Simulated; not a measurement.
# In2Pd6O8, PBE: a self-consistent calculation at fixed positions

Program: an electronic-structure code (development build), plane waves with its own PAW datasets. The cell is a known structure type with other elements put in, at an estimated volume. It was generated, and needn't be a real material.

## Input

Lengths are in Å, energies in eV and positions fractional. Keys for the starting density, mixing and convergence are left out.

```yaml
crystal:
  lattice:
    - [5.796077, 0.0, 0.0]
    - [0.0, 5.796077, 0.0]
    - [0.0, 0.0, 5.796077]
  atoms:
    - { symbol: In, position: [0.0, 0.0, 0.0] }
    - { symbol: In, position: [0.5, 0.5, 0.5] }
    - { symbol: Pd, position: [0.25, 0.0, 0.5] }
    - { symbol: Pd, position: [0.5, 0.75, 0.0] }
    - { symbol: Pd, position: [0.75, 0.0, 0.5] }
    - { symbol: Pd, position: [0.5, 0.25, 0.0] }
    - { symbol: Pd, position: [0.0, 0.5, 0.75] }
    - { symbol: Pd, position: [0.0, 0.5, 0.25] }
    - { symbol: O, position: [0.25, 0.25, 0.25] }
    - { symbol: O, position: [0.25, 0.75, 0.75] }
    - { symbol: O, position: [0.75, 0.75, 0.25] }
    - { symbol: O, position: [0.75, 0.25, 0.75] }
    - { symbol: O, position: [0.75, 0.75, 0.75] }
    - { symbol: O, position: [0.75, 0.25, 0.25] }
    - { symbol: O, position: [0.25, 0.25, 0.75] }
    - { symbol: O, position: [0.25, 0.75, 0.25] }
kpoints:
  mp_grid: { grid: [3, 3, 3], shift: [0.0, 0.0, 0.0] }
magnetization:
  spin_polarized: false
scf:
  occupations: { method: fermi_dirac, width: 0.0566 }
  lower_state_search: "off"
hamiltonian:
  pseudopotentials: { kind: paw }
  xc: pbe
basis:
  ecutwfc: 420
```

## Result

- Free energy: -57561.6346 eV per cell, -3597.6022 eV per atom (its zero depends on the PAW datasets)
- Energy extrapolated to zero smearing: -57561.6133 eV per cell
- Valence electrons: 182
- k-points at the start of the run: 4
- Spin: not polarised

Electrons near each atom are the smooth valence density's integral over a sphere (radii in Å: In 1.40, Pd 1.40, O 0.95). The spheres may overlap, only waves up to 11 Å⁻¹ are summed, and the values aren't ionic charges.

| Atom | Electrons |
|---|---|
| In 1 | 11.25 |
| In 2 | 11.25 |
| Pd 3 | 17.54 |
| Pd 4 | 17.54 |
| Pd 5 | 17.54 |
| Pd 6 | 17.54 |
| Pd 7 | 17.54 |
| Pd 8 | 17.54 |
| O 9 | 5.63 |
| O 10 | 5.63 |
| O 11 | 5.63 |
| O 12 | 5.63 |
| O 13 | 5.63 |
| O 14 | 5.63 |
| O 15 | 5.63 |
| O 16 | 5.63 |

Long-wave Fourier components of the smooth valence density, as its integral over the cell times exp(-iG·r), in electrons:

| h k l | d, Å | Re | Im |
|---|---|---|---|
| 0 1 1 | 4.098 | -9.38 | 0.00 |
| 0 1 -1 | 4.098 | -9.38 | 0.00 |
| 1 0 1 | 4.098 | -9.38 | 0.00 |
| 1 0 -1 | 4.098 | -9.38 | 0.00 |
| 1 1 0 | 4.098 | -9.38 | 0.00 |
| 1 -1 0 | 4.098 | -9.38 | 0.00 |
| 0 0 2 | 2.898 | 3.17 | 0.00 |
| 0 2 0 | 2.898 | 3.17 | 0.00 |
| 2 0 0 | 2.898 | 3.17 | 0.00 |
| 0 1 2 | 2.592 | 40.7 | 0.00 |
| 0 1 -2 | 2.592 | 40.7 | 0.00 |
| 0 2 1 | 2.592 | -40.7 | 0.00 |
| 0 2 -1 | 2.592 | -40.7 | 0.00 |
| 1 0 2 | 2.592 | -40.7 | 0.00 |

This state isn't known to be the ground state.
